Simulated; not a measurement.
# Ba4Ag4Bi4, PBE: a self-consistent calculation at fixed positions

Program: an electronic-structure code (development build), plane waves with its own PAW datasets. The cell is strained, with displaced atoms. It was generated, and needn't be a real material.

## Input

Lengths are in Å, energies in eV and positions fractional. Keys for the starting density, mixing and convergence are left out.

```yaml
crystal:
  lattice:
    - [7.604244, 4.672771, 0.085555]
    - [-2.379671, 4.404169, 0.034986]
    - [5.03864, 0.235842, 9.314161]
  atoms:
    - { symbol: Ba, position: [0.005836, 0.980161, 0.994045] }
    - { symbol: Ba, position: [0.491971, 0.503889, 0.002659] }
    - { symbol: Ba, position: [0.242932, 0.764086, 0.512552] }
    - { symbol: Ba, position: [0.746293, 0.247086, 0.499457] }
    - { symbol: Ag, position: [0.040613, 0.61721, 0.247657] }
    - { symbol: Ag, position: [0.531869, 0.127284, 0.249177] }
    - { symbol: Ag, position: [0.456501, 0.880979, 0.748764] }
    - { symbol: Ag, position: [0.94998, 0.360489, 0.760221] }
    - { symbol: Bi, position: [0.301192, 0.375566, 0.747925] }
    - { symbol: Bi, position: [0.792264, 0.865891, 0.744968] }
    - { symbol: Bi, position: [0.202613, 0.129285, 0.250708] }
    - { symbol: Bi, position: [0.717101, 0.631134, 0.241097] }
kpoints:
  mp_grid: { grid: [3, 4, 2], shift: [0.0, 0.5, 0.0] }
magnetization:
  spin_polarized: false
scf:
  occupations: { method: fermi_dirac }
  lower_state_search: "off"
hamiltonian:
  pseudopotentials: { kind: paw }
  xc: pbe
basis:
  ecutwfc: 420
```

## Result

- Free energy: -103754.5443 eV per cell, -8646.2120 eV per atom (its zero depends on the PAW datasets)
- Energy extrapolated to zero smearing: -103754.5355 eV per cell
- Valence electrons: 176
- k-points at the start of the run: 12
- Spin: not polarised

Electrons near each atom are the smooth valence density's integral over a sphere (radii in Å: Ba 1.40, Ag 1.40, Bi 1.40). The spheres may overlap, only waves up to 11 Å⁻¹ are summed, and the values aren't ionic charges.

| Atom | Electrons |
|---|---|
| Ba 1 | 7.33 |
| Ba 2 | 7.33 |
| Ba 3 | 7.33 |
| Ba 4 | 7.33 |
| Ag 5 | 18.03 |
| Ag 6 | 17.99 |
| Ag 7 | 18.03 |
| Ag 8 | 18.00 |
| Bi 9 | 12.95 |
| Bi 10 | 12.93 |
| Bi 11 | 12.93 |
| Bi 12 | 12.92 |

Long-wave Fourier components of the smooth valence density, as the integral over the cell of the density times exp(-iG·r), in electrons:

| h k l | d, Å | Re | Im |
|---|---|---|---|
| 0 0 1 | 9.287 | 1.51 | 0.79 |
| 1 0 1 | 8.093 | 0.10 | -1.33 |
| 1 0 0 | 7.975 | 0.22 | -0.42 |
| 1 0 2 | 5.130 | 0.19 | 2.22 |
| 1 0 -1 | 5.040 | 1.82 | 1.51 |
| 0 1 0 | 4.842 | 1.00 | -0.69 |
| 0 1 -1 | 4.810 | -1.92 | -1.44 |
| 0 0 2 | 4.644 | -84.2 | -1.66 |
| 1 1 0 | 4.466 | -30.7 | -0.41 |
| 2 0 1 | 4.455 | -29.9 | -0.65 |
| 1 -1 1 | 4.260 | -29.8 | -0.15 |
| 1 1 1 | 4.058 | 15.9 | 3.50 |
| 2 0 2 | 4.047 | -17.7 | -1.84 |
| 1 1 -1 | 3.992 | -17.1 | -5.00 |

This state isn't known to be the ground state.
